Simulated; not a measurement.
# SnTl2Cl5Pr, a composed functional: a self-consistent calculation at fixed positions

Program: an electronic-structure code (development build), plane waves with its own PAW datasets. The cell is a crystal's, with a point defect. It was generated, and needn't be a real material.

## Input

Lengths are in Å, energies in eV and positions fractional. Keys for the starting density, mixing and convergence are left out.

```yaml
crystal:
  lattice:
    - [-0.03632, 4.94272, 4.960667]
    - [4.965661, 0.014364, 4.909983]
    - [4.919081, 4.845456, 0.060944]
  atoms:
    - { symbol: Sn, position: [0.970425, 0.062192, 0.001558] }
    - { symbol: Tl, position: [0.247619, 0.244272, 0.251824] }
    - { symbol: Tl, position: [0.702294, 0.759869, 0.767119] }
    - { symbol: Cl, position: [0.783362, 0.203186, 0.242019] }
    - { symbol: Cl, position: [0.212316, 0.740175, 0.244903] }
    - { symbol: Cl, position: [0.215548, 0.779381, 0.802378] }
    - { symbol: Cl, position: [0.721798, 0.247514, 0.771303] }
    - { symbol: Cl, position: [0.269548, 0.23692, 0.73277] }
    - { symbol: Pr, position: [0.747811, 0.750443, 0.299195] }
kpoints:
  mp_grid: { grid: [3, 3, 3], shift: [0.0, 0.0, 0.0] }
magnetization:
  spin_polarized: false
scf:
  occupations: { method: fermi_dirac }
  lower_state_search: "off"
hamiltonian:
  pseudopotentials: { kind: paw }
  xc:
    exchange: { pbe: { weight: 1.0, kappa: 0.867, mu: 0.1372 } }
    correlation: lda
total_charge: -1
basis:
  ecutwfc: 420
```

## Result

- Free energy: -41114.1200 eV per cell, -4568.2356 eV per atom (its zero depends on the PAW datasets)
- Energy extrapolated to zero smearing: -41113.8366 eV per cell
- Valence electrons: 89
- k-points at the start of the run: 14
- Spin: not polarised

Electrons near each atom are the smooth valence density's integral over a sphere (radii in Å: Sn 1.40, Tl 1.40, Cl 1.28, Pr 1.40). The spheres may overlap, only waves up to 11 Å⁻¹ are summed, and the values aren't ionic charges.

| Atom | Electrons |
|---|---|
| Sn 1 | 13.36 |
| Tl 2 | 11.27 |
| Tl 3 | 11.30 |
| Cl 4 | 6.76 |
| Cl 5 | 6.34 |
| Cl 6 | 6.34 |
| Cl 7 | 6.33 |
| Cl 8 | 6.30 |
| Pr 9 | 10.67 |

Long-wave Fourier components of the smooth valence density, as its integral over the cell times exp(-iG·r), in electrons:

| h k l | d, Å | Re | Im |
|---|---|---|---|
| 1 0 0 | 5.749 | 10.5 | 5.93 |
| 1 1 1 | 5.693 | 19.7 | 1.62 |
| 0 1 0 | 5.669 | 14.8 | 0.12 |
| 0 0 1 | 5.598 | 12.1 | -4.19 |
| 0 1 1 | 4.960 | 5.38 | -3.91 |
| 1 1 0 | 4.904 | -2.24 | -1.51 |
| 1 0 1 | 4.885 | 5.28 | -5.87 |
| 1 -1 0 | 3.510 | 18.1 | 5.90 |
| 2 1 1 | 3.501 | 14.3 | 1.97 |
| 1 2 1 | 3.491 | 13.5 | -0.25 |
| 1 0 -1 | 3.483 | 14.0 | 5.22 |
| 1 1 2 | 3.452 | 18.6 | -4.28 |
| 0 1 -1 | 3.422 | 13.5 | -3.46 |
| 1 -1 -1 | 3.002 | 2.35 | 6.66 |

This state isn't known to be the ground state.
